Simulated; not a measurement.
# Ti2Pr2Ge2, PBE: a self-consistent calculation at fixed positions

Program: an electronic-structure code (development build), plane waves with its own PAW datasets. The cell matches entry 1526895 of the Crystallography Open Database, at 0.963 times its volume per atom.

## Input

Lengths are in Å, energies in eV and positions fractional. Keys for the starting density, mixing and convergence are left out.

```yaml
crystal:
  lattice:
    - [4.06504401, 0.0, 0.0]
    - [0.0, 4.06504401, 0.0]
    - [0.0, 0.0, 7.77265641]
  atoms:
    - { symbol: Ti, position: [0.75, 0.25, 0.0], spin: 1.0 }
    - { symbol: Ti, position: [0.25, 0.75, 0.0], spin: 1.0 }
    - { symbol: Pr, position: [0.25, 0.25, 0.65], spin: 2.0 }
    - { symbol: Pr, position: [0.75, 0.75, 0.35], spin: 2.0 }
    - { symbol: Ge, position: [0.25, 0.25, 0.222] }
    - { symbol: Ge, position: [0.75, 0.75, 0.778] }
kpoints:
  mp_grid: { grid: [5, 5, 3], shift: [0.0, 0.0, 0.0] }
magnetization:
  spin_polarized: true
scf:
  occupations: { method: cold, width: 0.183 }
hamiltonian:
  pseudopotentials: { kind: paw }
  xc: pbe
basis:
  ecutwfc: 420
```

## Result

- Free energy: -27461.8180 eV per cell, -4576.9697 eV per atom (its zero depends on the PAW datasets)
- Energy extrapolated to zero smearing: -27461.8151 eV per cell
- Valence electrons: 78
- k-points at the start of the run: 12
- Spin: collinear
- Total spin moment of the cell: about 5.9 μB

Electrons near each atom are the smooth valence density's integral over a sphere (radii in Å: Ti 1.40, Pr 1.40, Ge 1.40). The spheres may overlap, only waves up to 11 Å⁻¹ are summed, and the values aren't ionic charges. The spin moments are the program's own, from other spheres that don't overlap.

| Atom | Electrons | Spin moment, μB |
|---|---|---|
| Ti 1 | 10.96 | 0.26 |
| Ti 2 | 10.96 | 0.26 |
| Pr 3 | 10.51 | 2.18 |
| Pr 4 | 10.51 | 2.18 |
| Ge 5 | 13.21 | -0.04 |
| Ge 6 | 13.21 | -0.04 |

Long-wave Fourier components of the smooth valence density, as its integral over the cell times exp(-iG·r), in electrons:

| h k l | d, Å | Re | Im |
|---|---|---|---|
| 0 0 1 | 7.773 | 13.4 | 0.00 |
| 0 0 2 | 3.886 | -8.25 | 0.00 |
| 0 1 1 | 3.602 | -9.66 | 0.00 |
| 0 1 -1 | 3.602 | 9.66 | 0.00 |
| 1 0 1 | 3.602 | -9.66 | 0.00 |
| 1 0 -1 | 3.602 | 9.66 | 0.00 |
| 1 1 0 | 2.874 | -15.5 | 0.00 |
| 1 -1 0 | 2.874 | 15.5 | 0.00 |
| 0 1 2 | 2.809 | -16.0 | 0.00 |
| 0 1 -2 | 2.809 | 16.0 | 0.00 |
| 1 0 2 | 2.809 | -16.0 | 0.00 |
| 1 0 -2 | 2.809 | 16.0 | 0.00 |
| 1 1 1 | 2.696 | 15.7 | 0.00 |
| 1 1 -1 | 2.696 | 15.7 | 0.00 |

A later search on this cell and these settings reached a state 1.6 meV per atom lower, so the state above isn't the ground state. An open f shell has many self-consistent states, and a run often ends in a higher one.
